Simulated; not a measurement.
# Fe2F2Zn2Sb2, r2SCAN: a self-consistent calculation at fixed positions

Program: an electronic-structure code (development build), plane waves with its own PAW datasets. The cell is a known structure type with other elements put in, then strained and with its atoms displaced. It was generated, and needn't be a real material.

## Input

Lengths are in Å, energies in eV and positions fractional. Keys for the starting density, mixing and convergence are left out.

```yaml
crystal:
  lattice:
    - [3.899833, -0.008909, -0.030326]
    - [-0.008909, 3.848761, -0.034242]
    - [-0.066818, -0.075444, 8.524088]
  atoms:
    - { symbol: Fe, position: [0.748882, 0.747945, 0.351468] }
    - { symbol: Fe, position: [0.258708, 0.245961, 0.646792] }
    - { symbol: F, position: [0.26052, 0.765407, 0.49374] }
    - { symbol: F, position: [0.760083, 0.23931, 0.500203] }
    - { symbol: Zn, position: [0.250169, 0.742963, 0.000945] }
    - { symbol: Zn, position: [0.738099, 0.248913, 0.00078] }
    - { symbol: Sb, position: [0.247092, 0.250936, 0.168034] }
    - { symbol: Sb, position: [0.751738, 0.752948, 0.833363] }
kpoints:
  mp_grid: { grid: [5, 5, 2], shift: [0.0, 0.0, 0.5] }
magnetization:
  spin_polarized: false
scf:
  occupations: { method: methfessel_paxton, width: 0.0618 }
  lower_state_search: "off"
hamiltonian:
  pseudopotentials: { kind: paw }
  xc: r2scan
basis:
  ecutwfc: 500
```

## Result

- Free energy: -30230.6604 eV per cell, -3778.8326 eV per atom (its zero depends on the PAW datasets)
- Energy extrapolated to zero smearing: -30230.6613 eV per cell
- Valence electrons: 100
- k-points at the start of the run: 25
- Spin: not polarised

Electrons near each atom are the smooth valence density's integral over a sphere (radii in Å: Fe 1.40, F 0.96, Zn 1.40, Sb 1.40). The spheres may overlap, only waves up to 11 Å⁻¹ are summed, and the values aren't ionic charges.

| Atom | Electrons |
|---|---|
| Fe 1 | 14.90 |
| Fe 2 | 14.88 |
| F 3 | 6.68 |
| F 4 | 6.67 |
| Zn 5 | 12.02 |
| Zn 6 | 12.03 |
| Sb 7 | 13.52 |
| Sb 8 | 13.52 |

Long-wave Fourier components of the smooth valence density, as its integral over the cell times exp(-iG·r), in electrons:

| h k l | d, Å | Re | Im |
|---|---|---|---|
| 0 0 1 | 8.522 | 4.62 | -0.54 |
| 0 0 2 | 4.261 | 13.2 | 0.28 |
| 1 0 0 | 3.899 | -1.24 | -0.01 |
| 0 1 0 | 3.848 | 0.93 | -0.02 |
| 1 0 -1 | 3.567 | -1.98 | 0.64 |
| 0 1 -1 | 3.531 | -3.80 | -0.42 |
| 1 0 1 | 3.525 | 1.88 | -0.34 |
| 0 1 1 | 3.484 | 1.17 | 0.79 |
| 1 0 -2 | 2.899 | 35.3 | -0.55 |
| 0 1 -2 | 2.882 | 37.0 | 0.05 |
| 1 0 2 | 2.854 | -36.0 | 0.31 |
| 0 0 3 | 2.841 | 9.50 | -0.30 |
| 0 1 2 | 2.831 | -35.6 | -0.33 |
| 1 -1 0 | 2.746 | 11.7 | -0.34 |

This state isn't known to be the ground state.
